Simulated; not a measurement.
# Ga6Ge, r2SCAN: a self-consistent calculation at fixed positions

Program: an electronic-structure code (development build), plane waves with its own PAW datasets. The cell is a known structure type with other elements put in, at an estimated volume. It was generated, and needn't be a real material.

## Input

Lengths are in Å, energies in eV and positions fractional. Keys for the starting density, mixing and convergence are left out.

```yaml
crystal:
  lattice:
    - [5.525118, 0.0, 0.0]
    - [0.0, 5.525118, 0.0]
    - [0.0, 0.0, 5.525118]
  atoms:
    - { symbol: Ga, position: [0.21, 0.5, 0.5] }
    - { symbol: Ga, position: [0.5, 0.21, 0.5] }
    - { symbol: Ga, position: [0.79, 0.5, 0.5] }
    - { symbol: Ga, position: [0.5, 0.79, 0.5] }
    - { symbol: Ga, position: [0.5, 0.5, 0.21] }
    - { symbol: Ga, position: [0.5, 0.5, 0.79] }
    - { symbol: Ge, position: [0.0, 0.0, 0.0] }
kpoints:
  mp_grid: { grid: [3, 3, 3], shift: [0.5, 0.5, 0.5] }
magnetization:
  spin_polarized: false
scf:
  occupations: { method: fermi_dirac }
  lower_state_search: "off"
hamiltonian:
  pseudopotentials: { kind: paw }
  xc: r2scan
basis:
  ecutwfc: 500
```

## Result

- Free energy: -27036.3131 eV per cell, -3862.3304 eV per atom (its zero depends on the PAW datasets)
- Energy extrapolated to zero smearing: -27036.2471 eV per cell
- Valence electrons: 92
- k-points at the start of the run: 4
- Spin: not polarised

Electrons near each atom are the smooth valence density's integral over a sphere (radii in Å: Ga 1.40, Ge 1.40). The spheres may overlap, only waves up to 11 Å⁻¹ are summed, and the values aren't ionic charges.

| Atom | Electrons |
|---|---|
| Ga 1 | 12.74 |
| Ga 2 | 12.74 |
| Ga 3 | 12.74 |
| Ga 4 | 12.74 |
| Ga 5 | 12.74 |
| Ga 6 | 12.74 |
| Ge 7 | 12.17 |

Long-wave Fourier components of the smooth valence density, as its integral over the cell times exp(-iG·r), in electrons:

| h k l | d, Å | Re | Im |
|---|---|---|---|
| 0 0 1 | 5.525 | -28.1 | 0.00 |
| 0 1 0 | 5.525 | -28.1 | 0.00 |
| 1 0 0 | 5.525 | -28.1 | 0.00 |
| 0 1 1 | 3.907 | 21.1 | 0.00 |
| 0 1 -1 | 3.907 | 21.1 | 0.00 |
| 1 0 1 | 3.907 | 21.1 | 0.00 |
| 1 0 -1 | 3.907 | 21.1 | 0.00 |
| 1 1 0 | 3.907 | 21.1 | 0.00 |
| 1 -1 0 | 3.907 | 21.1 | 0.00 |
| 1 1 1 | 3.190 | 23.8 | 0.00 |
| 1 1 -1 | 3.190 | 23.8 | 0.00 |
| 1 -1 1 | 3.190 | 23.8 | 0.00 |
| 1 -1 -1 | 3.190 | 23.8 | 0.00 |
| 0 0 2 | 2.763 | 28.7 | 0.00 |

This state isn't known to be the ground state.
